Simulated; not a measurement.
# O12La4Mo2Ni2, PBE +U: a self-consistent calculation at fixed positions

Program: an electronic-structure code (development build), plane waves with its own PAW datasets. The cell is a known structure type with other elements put in, at an estimated volume. It was generated, and needn't be a real material.

## Input

Lengths are in Å, energies in eV and positions fractional. Keys for the starting density, mixing and convergence are left out.

```yaml
crystal:
  lattice:
    - [4.01641983, 4.01641983, 8.03283966]
    - [-4.01641983, 4.01641983, 0.0]
    - [4.01641983, 4.01641983, 0.0]
  atoms:
    - { symbol: O, position: [0.0, 0.736, 0.264] }
    - { symbol: O, position: [0.5, 0.236, 0.264] }
    - { symbol: O, position: [0.0, 0.264, 0.264] }
    - { symbol: O, position: [0.5, 0.764, 0.264] }
    - { symbol: O, position: [0.0, 0.264, 0.736] }
    - { symbol: O, position: [0.5, 0.764, 0.736] }
    - { symbol: O, position: [0.0, 0.736, 0.736] }
    - { symbol: O, position: [0.5, 0.236, 0.736] }
    - { symbol: O, position: [0.264, 0.0, 0.736] }
    - { symbol: O, position: [0.764, 0.5, 0.736] }
    - { symbol: O, position: [0.236, 0.5, 0.264] }
    - { symbol: O, position: [0.736, 0.0, 0.264] }
    - { symbol: La, position: [0.25, 0.0, 0.25] }
    - { symbol: La, position: [0.75, 0.5, 0.25] }
    - { symbol: La, position: [0.25, 0.5, 0.75] }
    - { symbol: La, position: [0.75, 0.0, 0.75] }
    - { symbol: Mo, position: [0.0, 0.5, 0.5] }
    - { symbol: Mo, position: [0.5, 0.0, 0.5] }
    - { symbol: Ni, position: [0.0, 0.0, 0.0] }
    - { symbol: Ni, position: [0.5, 0.5, 0.0] }
kpoints:
  mp_grid: { grid: [3, 3, 4], shift: [0.5, 0.0, 0.0] }
magnetization:
  spin_polarized: true
scf:
  occupations: { method: fermi_dirac }
hamiltonian:
  pseudopotentials: { kind: paw }
  xc: pbe
  hubbard:
    projectors: all-electron-ortho-atomic
    sites: [{ species: Ni, l: d, u_eff: 4.88 }]
basis:
  ecutwfc: 420
```

## Result

- Free energy: -53413.3156 eV per cell, -2670.6658 eV per atom (its zero depends on the PAW datasets)
- Energy extrapolated to zero smearing: -53413.1490 eV per cell
- Valence electrons: 180
- k-points at the start of the run: 14
- Spin: collinear
- Total spin moment of the cell: about 7.5 μB

Electrons near each atom are the smooth valence density's integral over a sphere (radii in Å: O 0.95, La 1.40, Mo 1.40, Ni 1.38). The spheres may overlap, only waves up to 11 Å⁻¹ are summed, and the values aren't ionic charges. The spin moments are the program's own, from other spheres that don't overlap.

| Atom | Electrons | Spin moment, μB |
|---|---|---|
| O 1 | 5.74 | 0.05 |
| O 2 | 5.74 | 0.05 |
| O 3 | 5.74 | 0.05 |
| O 4 | 5.74 | 0.05 |
| O 5 | 5.74 | 0.05 |
| O 6 | 5.74 | 0.05 |
| O 7 | 5.74 | 0.05 |
| O 8 | 5.74 | 0.05 |
| O 9 | 5.74 | 0.05 |
| O 10 | 5.74 | 0.05 |
| O 11 | 5.74 | 0.05 |
| O 12 | 5.74 | 0.05 |
| La 13 | 8.05 | 0.14 |
| La 14 | 8.05 | 0.14 |
| La 15 | 8.05 | 0.14 |
| La 16 | 8.05 | 0.14 |
| Mo 17 | 14.22 | 0.64 |
| Mo 18 | 14.22 | 0.64 |
| Ni 19 | 17.42 | 1.67 |
| Ni 20 | 17.42 | 1.67 |

Long-wave Fourier components of the smooth valence density, as its integral over the cell times exp(-iG·r), in electrons:

| h k l | d, Å | Re | Im |
|---|---|---|---|
| 0 0 1 | 4.638 | 4.65 | 0.00 |
| 1 1 0 | 4.638 | 4.65 | 0.00 |
| 1 -1 0 | 4.638 | 4.65 | 0.00 |
| 2 0 1 | 4.638 | 4.65 | 0.00 |
| 1 1 1 | 4.016 | 46.7 | 0.00 |
| 1 -1 1 | 4.016 | 46.7 | 0.00 |
| 2 0 0 | 4.016 | 46.7 | 0.00 |
| 3 1 1 | 2.840 | 38.2 | 0.00 |
| 3 -1 1 | 2.840 | 38.2 | 0.00 |
| 0 2 0 | 2.840 | 38.2 | 0.00 |
| 1 1 -1 | 2.840 | 38.2 | 0.00 |
| 1 -1 -1 | 2.840 | 38.2 | 0.00 |
| 2 0 2 | 2.840 | 38.2 | 0.00 |
| 0 2 1 | 2.422 | 13.4 | 0.00 |

This state isn't known to be the ground state.
